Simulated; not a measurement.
# HfOs, a composed functional: a self-consistent calculation at fixed positions

Program: an electronic-structure code (development build), plane waves with its own PAW datasets. The cell is a known structure type with other elements put in, then strained and with its atoms displaced. It was generated, and needn't be a real material.

## Input

Lengths are in Å, energies in eV and positions fractional. Keys for the starting density, mixing and convergence are left out.

```yaml
crystal:
  lattice:
    - [3.503938, -0.030107, -0.017706]
    - [-0.030107, 3.44878, 0.014677]
    - [-0.017706, 0.014677, 3.307122]
  atoms:
    - { symbol: Hf, position: [0.471572, 0.486666, 0.526509] }
    - { symbol: Os, position: [0.002933, 0.978202, 0.004252] }
kpoints:
  mp_grid: { grid: [3, 3, 4], shift: [0, 0, 0] }
magnetization:
  spin_polarized: false
scf:
  occupations: { method: fermi_dirac }
hamiltonian:
  pseudopotentials: { kind: paw }
  xc:
    exchange: pbe
    correlation: pbe
    exx: [{ coeff: 0.264, omega: 0.913 }, { coeff: 0.044 }]
basis:
  ecutwfc: 420
```

## Result

The hybrid ran on the mesh above. Its free energy and density were then corrected to a 5×5×5 mesh, by adding the change that a PBE run showed between the two meshes.

- Free energy: -27107.6938 eV per cell, -13553.8469 eV per atom (its zero depends on the PAW datasets)
- Valence electrons: 42
- k-points at the start of the run: 19
- Spin: not polarised

Electrons near each atom are the smooth valence density's integral over a sphere (radii in Å: Hf 1.40, Os 1.40). The spheres may overlap, only waves up to 11 Å⁻¹ are summed, and the values aren't ionic charges.

| Atom | Electrons |
|---|---|
| Hf 1 | 23.84 |
| Os 2 | 14.67 |

Long-wave Fourier components of the smooth valence density, as its integral over the cell times exp(-iG·r), in electrons:

| h k l | d, Å | Re | Im |
|---|---|---|---|
| 1 0 0 | 3.503 | -8.20 | -3.60 |
| 0 1 0 | 3.448 | -8.52 | -0.16 |
| 0 0 1 | 3.307 | -8.19 | 2.81 |
| 1 -1 0 | 2.479 | 22.0 | 0.31 |
| 1 1 0 | 2.437 | 21.2 | 4.65 |
| 1 0 -1 | 2.417 | 20.7 | 5.01 |
| 0 1 1 | 2.397 | 21.3 | -0.45 |
| 1 0 1 | 2.393 | 21.3 | -0.14 |
| 0 1 -1 | 2.377 | 20.6 | 4.68 |
| 1 -1 -1 | 1.996 | -6.76 | -3.77 |
| 1 -1 1 | 1.971 | -7.11 | -0.02 |
| 1 1 -1 | 1.963 | -6.02 | -4.23 |
| 1 1 1 | 1.961 | -7.00 | -0.69 |
| 2 0 0 | 1.752 | 13.3 | 3.42 |

This state isn't known to be the ground state.
